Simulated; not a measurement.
# Pb2Sr6H4, r2SCAN with spin-orbit coupling: a self-consistent calculation at fixed positions

Program: an electronic-structure code (development build), plane waves with its own PAW datasets. The cell is a known structure type with other elements put in, then strained and with its atoms displaced. It was generated, and needn't be a real material.

## Input

Lengths are in Å, energies in eV and positions fractional. Keys for the starting density, mixing and convergence are left out.

```yaml
crystal:
  lattice:
    - [4.842487, 6.18178, 0.030188]
    - [4.84878, -6.186683, -0.000973]
    - [-0.017179, -0.014277, -5.673205]
  atoms:
    - { symbol: Pb, position: [0.714142, 0.33187, 0.764389] }
    - { symbol: Pb, position: [0.293975, 0.67417, 0.26383] }
    - { symbol: Sr, position: [0.073535, 0.90532, 0.757445] }
    - { symbol: Sr, position: [0.897316, 0.063343, 0.215507] }
    - { symbol: Sr, position: [0.599331, 0.814077, 0.69559] }
    - { symbol: Sr, position: [0.420559, 0.183306, 0.221961] }
    - { symbol: Sr, position: [0.837905, 0.627298, 0.246432] }
    - { symbol: Sr, position: [0.195564, 0.424835, 0.763363] }
    - { symbol: H, position: [0.161912, 0.160532, 0.975716] }
    - { symbol: H, position: [0.842978, 0.865714, 0.500328] }
    - { symbol: H, position: [0.907301, 0.822204, 0.987024] }
    - { symbol: H, position: [0.161268, 0.183564, 0.47338] }
kpoints:
  mp_grid: { grid: [3, 3, 3], shift: [0.0, 0.0, 0.0] }
magnetization:
  noncollinear: true
  spin_orbit: true
scf:
  occupations: { method: cold, width: 0.035 }
hamiltonian:
  pseudopotentials: { kind: paw_fr }
  xc: r2scan
basis:
  ecutwfc: 500
```

## Result

- Free energy: -45149.3341 eV per cell, -3762.4445 eV per atom (its zero depends on the PAW datasets)
- Energy extrapolated to zero smearing: -45149.3341 eV per cell
- Valence electrons: 92
- k-points at the start of the run: 14
- Spin: spinor wavefunctions, with every site's spin moment under 0.01 μB

Electrons near each atom are the smooth valence density's integral over a sphere (radii in Å: Pb 1.40, Sr 1.40, H 0.66). The spheres may overlap, only waves up to 11 Å⁻¹ are summed, and the values aren't ionic charges.

| Atom | Electrons |
|---|---|
| Pb 1 | 12.09 |
| Pb 2 | 12.12 |
| Sr 3 | 8.17 |
| Sr 4 | 8.07 |
| Sr 5 | 8.01 |
| Sr 6 | 7.97 |
| Sr 7 | 8.06 |
| Sr 8 | 8.00 |
| H 9 | 0.69 |
| H 10 | 0.74 |
| H 11 | 0.78 |
| H 12 | 0.65 |

Long-wave Fourier components of the smooth valence density, as its integral over the cell times exp(-iG·r), in electrons:

| h k l | d, Å | Re | Im |
|---|---|---|---|
| 0 1 0 | 7.632 | -1.87 | 3.85 |
| 1 0 0 | 7.625 | 3.53 | 1.27 |
| 1 -1 0 | 6.184 | -0.76 | -0.20 |
| 0 0 1 | 5.673 | 1.61 | -0.12 |
| 1 1 0 | 4.846 | 10.3 | 5.74 |
| 1 0 -1 | 4.569 | 11.3 | -0.75 |
| 0 1 -1 | 4.557 | -7.90 | -2.78 |
| 0 1 1 | 4.549 | 8.73 | -7.34 |
| 1 0 1 | 4.534 | -5.65 | 0.81 |
| 1 -1 -1 | 4.191 | 0.19 | -3.88 |
| 1 -1 1 | 4.170 | 0.58 | -3.79 |
| 0 2 0 | 3.816 | -10.5 | 0.56 |
| 2 0 0 | 3.812 | -14.2 | 2.71 |
| 1 -2 0 | 3.795 | 22.3 | -2.43 |

This state isn't known to be the ground state.
